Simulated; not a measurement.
# P2Fe2Se6, r2SCAN: a self-consistent calculation at fixed positions

Program: an electronic-structure code (development build), plane waves with its own PAW datasets. The cell is strained, with displaced atoms. It was generated, and needn't be a real material.

## Input

Lengths are in Å, energies in eV and positions fractional. Keys for the starting density, mixing and convergence are left out.

```yaml
crystal:
  lattice:
    - [6.257339, 0.143105, -0.007407]
    - [-3.004737, 5.496868, -0.027292]
    - [-3.095162, 1.746883, 6.833898]
  atoms:
    - { symbol: P, position: [0.538927, 0.448886, 0.643001] }
    - { symbol: Fe, position: [0.877094, 0.206967, 0.482306] }
    - { symbol: Fe, position: [0.173053, 0.836256, 0.519335] }
    - { symbol: Se, position: [0.633049, 0.075135, 0.744331] }
    - { symbol: Se, position: [0.940703, 0.757313, 0.722761] }
    - { symbol: Se, position: [0.190628, 0.417742, 0.703589] }
    - { symbol: P, position: [0.435055, 0.521394, 0.318365] }
    - { symbol: Se, position: [0.434524, 0.957766, 0.21112] }
    - { symbol: Se, position: [0.057672, 0.178091, 0.257364] }
    - { symbol: Se, position: [0.752775, 0.629328, 0.281319] }
kpoints:
  mp_grid: { grid: [4, 4, 3], shift: [0.0, 0.5, 0.5] }
magnetization:
  spin_polarized: false
scf:
  occupations: { method: gaussian, width: 0.0374 }
  lower_state_search: "off"
hamiltonian:
  pseudopotentials: { kind: paw }
  xc: r2scan
basis:
  ecutwfc: 500
```

## Result

- Free energy: -43355.7554 eV per cell, -4335.5755 eV per atom (its zero depends on the PAW datasets)
- Energy extrapolated to zero smearing: -43355.7554 eV per cell
- Valence electrons: 138
- k-points at the start of the run: 24
- Spin: not polarised

Electrons near each atom are the smooth valence density's integral over a sphere (radii in Å: P 1.39, Fe 1.40, Se 1.40). The spheres may overlap, only waves up to 11 Å⁻¹ are summed, and the values aren't ionic charges.

| Atom | Electrons |
|---|---|
| P 1 | 4.63 |
| Fe 2 | 15.42 |
| Fe 3 | 15.54 |
| Se 4 | 14.86 |
| Se 5 | 15.03 |
| Se 6 | 15.15 |
| P 7 | 5.32 |
| Se 8 | 14.80 |
| Se 9 | 14.99 |
| Se 10 | 15.51 |

Long-wave Fourier components of the smooth valence density, as its integral over the cell times exp(-iG·r), in electrons:

| h k l | d, Å | Re | Im |
|---|---|---|---|
| 0 0 1 | 6.840 | -40.8 | -0.50 |
| 0 1 0 | 5.385 | 15.3 | -0.20 |
| 1 0 0 | 5.356 | 19.4 | 2.62 |
| 1 -1 -1 | 5.171 | 5.86 | 11.5 |
| 1 0 -1 | 4.903 | -21.1 | -5.93 |
| 0 1 1 | 4.869 | -1.47 | -5.79 |
| 1 -1 0 | 4.750 | -7.53 | 3.91 |
| 0 1 -1 | 3.792 | 1.10 | 7.64 |
| 1 0 1 | 3.757 | -17.2 | 7.77 |
| 1 -1 -2 | 3.696 | -12.6 | -10.9 |
| 0 0 2 | 3.420 | -43.1 | -11.9 |
| 1 0 -2 | 3.313 | 21.4 | -9.38 |
| 0 1 2 | 3.286 | 4.81 | -5.98 |
| 1 -1 1 | 3.262 | 2.32 | -11.1 |

This state isn't known to be the ground state.
